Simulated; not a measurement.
# Al4Ce2, a composed functional: a self-consistent calculation at fixed positions

Program: an electronic-structure code (development build), plane waves with its own PAW datasets. The cell is a crystal's, with a point defect. It was generated, and needn't be a real material.

## Input

Lengths are in Å, energies in eV and positions fractional. Keys for the starting density, mixing and convergence are left out.

```yaml
crystal:
  lattice:
    - [0.048498, 3.979891, 3.960459]
    - [3.990977, 0.050547, 3.958411]
    - [4.023564, 4.010429, 0.01796]
  atoms:
    - { symbol: Al, position: [0.676405, 0.64984, 0.575936] }
    - { symbol: Al, position: [0.16862, 0.587996, 0.544274] }
    - { symbol: Al, position: [0.607285, 0.572828, 0.147926] }
    - { symbol: Ce, position: [0.614639, 0.102742, 0.673239] }
    - { symbol: Ce, position: [0.96632, 0.030465, 0.044158] }
    - { symbol: Al, position: [0.200377, 0.270292, 0.231512] }
kpoints:
  mp_grid: { grid: [4, 4, 4], shift: [0.0, 0.5, 0.0] }
magnetization:
  spin_polarized: false
scf:
  occupations: { method: fermi_dirac }
  lower_state_search: "off"
hamiltonian:
  pseudopotentials: { kind: paw }
  xc: { exchange: b88, correlation: pbe }
basis:
  ecutwfc: 420
```

## Result

- Free energy: -15359.9813 eV per cell, -2559.9969 eV per atom (its zero depends on the PAW datasets)
- Energy extrapolated to zero smearing: -15359.7998 eV per cell
- Valence electrons: 36
- k-points at the start of the run: 32
- Spin: not polarised

Electrons near each atom are the smooth valence density's integral over a sphere (radii in Å: Al 1.40, Ce 1.40). The spheres may overlap, only waves up to 11 Å⁻¹ are summed, and the values aren't ionic charges.

| Atom | Electrons |
|---|---|
| Al 1 | 2.24 |
| Al 2 | 2.38 |
| Al 3 | 2.35 |
| Ce 4 | 9.75 |
| Ce 5 | 9.54 |
| Al 6 | 1.89 |

Long-wave Fourier components of the smooth valence density, as its integral over the cell times exp(-iG·r), in electrons:

| h k l | d, Å | Re | Im |
|---|---|---|---|
| 1 1 1 | 4.626 | 1.05 | -7.61 |
| 0 0 1 | 4.598 | 1.98 | 3.08 |
| 1 0 0 | 4.552 | 0.98 | 6.28 |
| 0 1 0 | 4.549 | 9.95 | -4.93 |
| 0 1 1 | 3.982 | 6.72 | 2.64 |
| 1 0 1 | 3.969 | 3.80 | -6.41 |
| 1 1 0 | 3.950 | 4.19 | 5.56 |
| 1 1 2 | 2.840 | 7.03 | -3.28 |
| 1 2 1 | 2.810 | 0.28 | -1.14 |
| 2 1 1 | 2.807 | 8.05 | 0.22 |
| 1 0 -1 | 2.799 | 7.22 | 3.31 |
| 0 1 -1 | 2.793 | 1.03 | -1.83 |
| 1 -1 0 | 2.783 | 0.45 | 2.04 |
| 1 2 2 | 2.416 | 3.60 | -4.57 |

This state isn't known to be the ground state.
